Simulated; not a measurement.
# K2NaF6Re, a composed functional: a self-consistent calculation at fixed positions

Program: an electronic-structure code (development build), plane waves with its own PAW datasets. The cell is a known structure type with other elements put in, at an estimated volume. It was generated, and needn't be a real material.

## Input

Lengths are in Å, energies in eV and positions fractional. Keys for the starting density, mixing and convergence are left out.

```yaml
crystal:
  lattice:
    - [0.0, 4.191069, 4.191069]
    - [4.191069, 0.0, 4.191069]
    - [4.191069, 4.191069, 0.0]
  atoms:
    - { symbol: K, position: [0.25, 0.25, 0.25] }
    - { symbol: K, position: [0.75, 0.75, 0.75] }
    - { symbol: Na, position: [0.5, 0.5, 0.5] }
    - { symbol: F, position: [0.76, 0.24, 0.24] }
    - { symbol: F, position: [0.24, 0.76, 0.24] }
    - { symbol: F, position: [0.24, 0.76, 0.76] }
    - { symbol: F, position: [0.76, 0.24, 0.76] }
    - { symbol: F, position: [0.24, 0.24, 0.76] }
    - { symbol: F, position: [0.76, 0.76, 0.24] }
    - { symbol: Re, position: [0.0, 0.0, 0.0] }
kpoints:
  mp_grid: { grid: [4, 4, 4], shift: [0.0, 0.0, 0.0] }
magnetization:
  spin_polarized: false
scf:
  occupations: { method: fermi_dirac }
  lower_state_search: "off"
hamiltonian:
  pseudopotentials: { kind: paw }
  xc: { exchange: { slater: 0.79, pbe: 0.21 }, correlation: lyp }
basis:
  ecutwfc: 420
```

## Result

- Free energy: -19772.3317 eV per cell, -1977.2332 eV per atom (its zero depends on the PAW datasets)
- Energy extrapolated to zero smearing: -19772.1501 eV per cell
- Valence electrons: 84
- k-points at the start of the run: 8
- Spin: not polarised

Electrons near each atom are the smooth valence density's integral over a sphere (radii in Å: K 1.40, Na 1.40, F 0.96, Re 1.40). The spheres may overlap, only waves up to 11 Å⁻¹ are summed, and the values aren't ionic charges.

| Atom | Electrons |
|---|---|
| K 1 | 7.80 |
| K 2 | 7.80 |
| Na 3 | 8.70 |
| F 4 | 6.69 |
| F 5 | 6.69 |
| F 6 | 6.69 |
| F 7 | 6.69 |
| F 8 | 6.69 |
| F 9 | 6.69 |
| Re 10 | 14.06 |

Long-wave Fourier components of the smooth valence density, as its integral over the cell times exp(-iG·r), in electrons:

| h k l | d, Å | Re | Im |
|---|---|---|---|
| 0 0 1 | 4.839 | 6.14 | 0.00 |
| 0 1 0 | 4.839 | 6.14 | 0.00 |
| 1 0 0 | 4.839 | 6.14 | 0.00 |
| 1 1 1 | 4.839 | 6.14 | 0.00 |
| 0 1 1 | 4.191 | 17.9 | 0.00 |
| 1 0 1 | 4.191 | 17.9 | 0.00 |
| 1 1 0 | 4.191 | 17.9 | 0.00 |
| 1 2 1 | 2.963 | 13.9 | 0.00 |
| 2 1 1 | 2.963 | 13.9 | 0.00 |
| 0 1 -1 | 2.963 | 13.9 | 0.00 |
| 1 0 -1 | 2.963 | 13.9 | 0.00 |
| 1 1 2 | 2.963 | 13.9 | 0.00 |
| 1 -1 0 | 2.963 | 13.9 | 0.00 |
| 0 1 2 | 2.527 | -0.04 | 0.00 |

This state isn't known to be the ground state.
